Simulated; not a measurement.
# InNdPd2, a composed functional: a self-consistent calculation at fixed positions

Program: an electronic-structure code (development build), plane waves with its own PAW datasets. The cell is a known structure type with other elements put in, at an estimated volume. It was generated, and needn't be a real material.

## Input

Lengths are in Å, energies in eV and positions fractional. Keys for the starting density, mixing and convergence are left out.

```yaml
crystal:
  lattice:
    - [0.0, 3.418372, 3.418372]
    - [3.418372, 0.0, 3.418372]
    - [3.418372, 3.418372, 0.0]
  atoms:
    - { symbol: In, position: [0.5, 0.5, 0.5] }
    - { symbol: Nd, position: [0.0, 0.0, 0.0] }
    - { symbol: Pd, position: [0.25, 0.25, 0.25] }
    - { symbol: Pd, position: [0.75, 0.75, 0.75] }
kpoints:
  mp_grid: { grid: [5, 5, 5], shift: [0.0, 0.0, 0.0] }
magnetization:
  spin_polarized: false
scf:
  occupations: { method: gaussian, width: 0.1047 }
  lower_state_search: standard
hamiltonian:
  pseudopotentials: { kind: paw }
  xc: { exchange: r2scan, correlation: pbesol }
basis:
  ecutwfc: 500
```

## Result

- Free energy: -26964.4876 eV per cell, -6741.1219 eV per atom (its zero depends on the PAW datasets)
- Energy extrapolated to zero smearing: -26964.4452 eV per cell
- Valence electrons: 63
- k-points at the start of the run: 63 (the crystal's symmetry wasn't imposed)
- Spin: not polarised

Electrons near each atom are the smooth valence density's integral over a sphere (radii in Å: In 1.40, Nd 1.40, Pd 1.40). The spheres may overlap, only waves up to 11 Å⁻¹ are summed, and the values aren't ionic charges.

| Atom | Electrons |
|---|---|
| In 1 | 11.53 |
| Nd 2 | 11.63 |
| Pd 3 | 17.35 |
| Pd 4 | 17.35 |

Long-wave Fourier components of the smooth valence density, as the integral over the cell of the density times exp(-iG·r), in electrons:

| h k l | d, Å | Re | Im |
|---|---|---|---|
| 1 1 1 | 3.947 | -0.57 | 0.00 |
| 0 0 1 | 3.947 | -0.57 | 0.00 |
| 0 1 0 | 3.947 | -0.57 | 0.00 |
| 1 0 0 | 3.947 | -0.57 | 0.00 |
| 0 1 1 | 3.418 | -9.72 | 0.00 |
| 1 0 1 | 3.418 | -9.72 | 0.00 |
| 1 1 0 | 3.418 | -9.72 | 0.00 |
| 0 1 -1 | 2.417 | 29.8 | 0.00 |
| 1 0 -1 | 2.417 | 29.8 | 0.00 |
| 1 1 2 | 2.417 | 29.8 | 0.00 |
| 1 2 1 | 2.417 | 29.8 | 0.00 |
| 1 -1 0 | 2.417 | 29.8 | 0.00 |
| 2 1 1 | 2.417 | 29.8 | 0.00 |
| 0 1 2 | 2.061 | -1.57 | 0.00 |

This state isn't known to be the ground state. Spin polarisation was switched off, and a magnetic state may lie much lower.
